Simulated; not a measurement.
# Sr2Se2Cu2F2, LDA: a self-consistent calculation at fixed positions

Program: an electronic-structure code (development build), plane waves with its own PAW datasets. The cell is a known structure type with other elements put in, then strained and with its atoms displaced. It was generated, and needn't be a real material.

## Input

Lengths are in Å, energies in eV and positions fractional. Keys for the starting density, mixing and convergence are left out.

```yaml
crystal:
  lattice:
    - [3.927644, -0.071164, -0.024385]
    - [-0.071164, 4.148288, 0.000704]
    - [-0.053374, 0.001541, 8.939912]
  atoms:
    - { symbol: Sr, position: [0.251971, 0.213949, 0.180487] }
    - { symbol: Sr, position: [0.763538, 0.781603, 0.81174] }
    - { symbol: Se, position: [0.201753, 0.219643, 0.654214] }
    - { symbol: Se, position: [0.737791, 0.745396, 0.344792] }
    - { symbol: Cu, position: [0.252207, 0.717367, 0.012774], spin: 1, spin_axis: [-0.03974, -0.95695, -0.28752] }
    - { symbol: Cu, position: [0.771456, 0.291117, 0.996995], spin: 1, spin_axis: [0.35697, -0.31916, -0.8779] }
    - { symbol: F, position: [0.299574, 0.807673, 0.510189] }
    - { symbol: F, position: [0.713074, 0.210417, 0.503135] }
kpoints:
  mp_grid: { grid: [5, 4, 2], shift: [0.5, 0.5, 0.5] }
magnetization:
  noncollinear: true
  spin_orbit: false
scf:
  occupations: { method: fermi_dirac, width: 0.0809 }
hamiltonian:
  pseudopotentials: { kind: paw }
  xc: lda
total_charge: -1
basis:
  ecutwfc: 420
```

## Result

- Free energy: -32340.1347 eV per cell, -4042.5168 eV per atom (its zero depends on the PAW datasets)
- Energy extrapolated to zero smearing: -32340.0626 eV per cell
- Valence electrons: 105
- k-points at the start of the run: 20
- Spin: spinor wavefunctions, with every site's spin moment under 0.01 μB

Electrons near each atom are the smooth valence density's integral over a sphere (radii in Å: Sr 1.40, Se 1.40, Cu 1.40, F 0.96). The spheres may overlap, only waves up to 11 Å⁻¹ are summed, and the values aren't ionic charges.

| Atom | Electrons |
|---|---|
| Sr 1 | 8.42 |
| Sr 2 | 8.36 |
| Se 3 | 14.90 |
| Se 4 | 14.87 |
| Cu 5 | 18.72 |
| Cu 6 | 18.73 |
| F 7 | 6.61 |
| F 8 | 6.61 |

Long-wave Fourier components of the smooth valence density, as its integral over the cell times exp(-iG·r), in electrons:

| h k l | d, Å | Re | Im |
|---|---|---|---|
| 0 0 1 | 8.939 | 13.0 | -0.45 |
| 0 0 2 | 4.470 | 26.8 | -3.54 |
| 0 1 0 | 4.146 | 0.92 | 0.26 |
| 1 0 0 | 3.926 | 1.93 | 0.55 |
| 0 1 1 | 3.761 | 0.16 | 2.55 |
| 0 1 -1 | 3.761 | -22.0 | -2.41 |
| 1 0 -1 | 3.611 | -4.27 | -4.96 |
| 1 0 1 | 3.578 | 11.6 | 3.45 |
| 0 1 2 | 3.040 | -29.2 | -3.11 |
| 0 1 -2 | 3.040 | 18.0 | 1.54 |
| 0 0 3 | 2.980 | 30.4 | -1.72 |
| 1 0 -2 | 2.967 | 27.4 | 2.63 |
| 1 0 2 | 2.932 | -31.4 | -3.42 |
| 1 -1 0 | 2.902 | -9.07 | 2.32 |

This state isn't known to be the ground state.
